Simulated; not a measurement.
# O4Cd2ILu, PBE: a self-consistent calculation at fixed positions

Program: an electronic-structure code (development build), plane waves with its own PAW datasets. The cell is a known structure type with other elements put in, at an estimated volume. It was generated, and needn't be a real material.

## Input

Lengths are in Å, energies in eV and positions fractional. Keys for the starting density, mixing and convergence are left out.

```yaml
crystal:
  lattice:
    - [3.693247, 0.0, 0.0]
    - [0.0, 3.693247, 0.0]
    - [0.0, 0.0, 9.0717]
  atoms:
    - { symbol: O, position: [0.0, 0.5, 0.1395] }
    - { symbol: O, position: [0.5, 0.0, 0.1395] }
    - { symbol: O, position: [0.0, 0.5, 0.8605] }
    - { symbol: O, position: [0.5, 0.0, 0.8605] }
    - { symbol: Cd, position: [0.5, 0.5, 0.258] }
    - { symbol: Cd, position: [0.5, 0.5, 0.742] }
    - { symbol: I, position: [0.0, 0.0, 0.5] }
    - { symbol: Lu, position: [0.0, 0.0, 0.0] }
kpoints:
  mp_grid: { grid: [5, 5, 2], shift: [0.0, 0.0, 0.0] }
magnetization:
  spin_polarized: false
scf:
  occupations: { method: cold, width: 0.191 }
  lower_state_search: "off"
hamiltonian:
  pseudopotentials: { kind: paw }
  xc: pbe
basis:
  ecutwfc: 420
```

## Result

- Free energy: -41023.7020 eV per cell, -5127.9627 eV per atom (its zero depends on the PAW datasets)
- Energy extrapolated to zero smearing: -41023.6924 eV per cell
- Valence electrons: 106
- k-points at the start of the run: 12
- Spin: not polarised

Electrons near each atom are the smooth valence density's integral over a sphere (radii in Å: O 0.95, Cd 1.40, I 1.40, Lu 1.40). The spheres may overlap, only waves up to 11 Å⁻¹ are summed, and the values aren't ionic charges.

| Atom | Electrons |
|---|---|
| O 1 | 5.66 |
| O 2 | 5.66 |
| O 3 | 5.66 |
| O 4 | 5.66 |
| Cd 5 | 18.89 |
| Cd 6 | 18.89 |
| I 7 | 15.07 |
| Lu 8 | 23.26 |

Long-wave Fourier components of the smooth valence density, as its integral over the cell times exp(-iG·r), in electrons:

| h k l | d, Å | Re | Im |
|---|---|---|---|
| 0 0 1 | 9.072 | 20.9 | 0.00 |
| 0 0 2 | 4.536 | -2.75 | 0.00 |
| 0 1 0 | 3.693 | 0.86 | 0.00 |
| 1 0 0 | 3.693 | 0.86 | 0.00 |
| 0 1 1 | 3.421 | 8.73 | 0.00 |
| 0 1 -1 | 3.421 | 8.73 | 0.00 |
| 1 0 1 | 3.421 | 8.73 | 0.00 |
| 1 0 -1 | 3.421 | 8.73 | 0.00 |
| 0 0 3 | 3.024 | -4.60 | 0.00 |
| 0 1 2 | 2.864 | 52.4 | 0.00 |
| 0 1 -2 | 2.864 | 52.4 | 0.00 |
| 1 0 2 | 2.864 | 52.4 | 0.00 |
| 1 0 -2 | 2.864 | 52.4 | 0.00 |
| 1 1 0 | 2.611 | 32.6 | 0.00 |

This state isn't known to be the ground state.
